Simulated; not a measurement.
# Ag4Be7, a composed functional: a self-consistent calculation at fixed positions

Program: an electronic-structure code (development build), plane waves with its own PAW datasets. The cell is a crystal's, with a point defect. It was generated, and needn't be a real material.

## Input

Lengths are in Å, energies in eV and positions fractional. Keys for the starting density, mixing and convergence are left out.

```yaml
crystal:
  lattice:
    - [-3.052586, -0.02607, 3.093468]
    - [3.128273, -0.022883, 3.169155]
    - [0.003187, 6.092888, -0.048953]
  atoms:
    - { symbol: Ag, position: [0.99348, 0.999516, 0.025698] }
    - { symbol: Ag, position: [0.479717, 0.509676, 0.445138] }
    - { symbol: Ag, position: [0.99364, 0.499803, 0.23625] }
    - { symbol: Ag, position: [0.54307, 0.002263, 0.77523] }
    - { symbol: Be, position: [0.007199, 0.197187, 0.59861] }
    - { symbol: Be, position: [0.479979, 0.754958, 0.085995] }
    - { symbol: Be, position: [0.259518, 0.522368, 0.894362] }
    - { symbol: Be, position: [0.753315, 0.014364, 0.362955] }
    - { symbol: Be, position: [0.233215, 0.974029, 0.381169] }
    - { symbol: Be, position: [0.76152, 0.514831, 0.883651] }
    - { symbol: Be, position: [0.012261, 0.707469, 0.621387] }
kpoints:
  mp_grid: { grid: [4, 4, 3], shift: [0.0, 0.0, 0.5] }
magnetization:
  spin_polarized: false
scf:
  occupations: { method: fermi_dirac, width: 0.0479 }
  lower_state_search: "off"
hamiltonian:
  pseudopotentials: { kind: paw }
  xc: { exchange: b88, correlation: lyp }
basis:
  ecutwfc: 420
```

## Result

- Free energy: -31068.2934 eV per cell, -2824.3903 eV per atom (its zero depends on the PAW datasets)
- Energy extrapolated to zero smearing: -31068.2827 eV per cell
- Valence electrons: 90
- k-points at the start of the run: 26
- Spin: not polarised

Electrons near each atom are the smooth valence density's integral over a sphere (radii in Å: Ag 1.40, Be 1.31). The spheres may overlap, only waves up to 11 Å⁻¹ are summed, and the values aren't ionic charges.

| Atom | Electrons |
|---|---|
| Ag 1 | 18.59 |
| Ag 2 | 18.46 |
| Ag 3 | 18.64 |
| Ag 4 | 18.45 |
| Be 5 | 2.28 |
| Be 6 | 2.55 |
| Be 7 | 2.32 |
| Be 8 | 2.30 |
| Be 9 | 2.44 |
| Be 10 | 2.32 |
| Be 11 | 2.28 |

Long-wave Fourier components of the smooth valence density, as its integral over the cell times exp(-iG·r), in electrons:

| h k l | d, Å | Re | Im |
|---|---|---|---|
| 0 0 1 | 6.092 | 4.15 | -7.74 |
| 0 1 0 | 4.452 | 0.13 | 2.36 |
| 1 0 0 | 4.345 | 1.96 | 3.10 |
| 0 1 -1 | 3.613 | 24.8 | -27.9 |
| 0 1 1 | 3.577 | 26.1 | 28.1 |
| 1 0 -1 | 3.558 | 27.4 | 26.3 |
| 1 0 1 | 3.518 | 20.0 | -20.3 |
| 1 1 0 | 3.130 | 1.03 | 3.88 |
| 1 -1 0 | 3.090 | 0.03 | 6.33 |
| 0 0 2 | 3.046 | -1.88 | 6.59 |
| 1 1 -1 | 2.802 | 1.29 | 5.49 |
| 1 1 1 | 2.767 | -6.11 | -5.58 |
| 1 -1 -1 | 2.757 | 0.02 | 4.59 |
| 1 -1 1 | 2.754 | -4.42 | -6.08 |

This state isn't known to be the ground state.
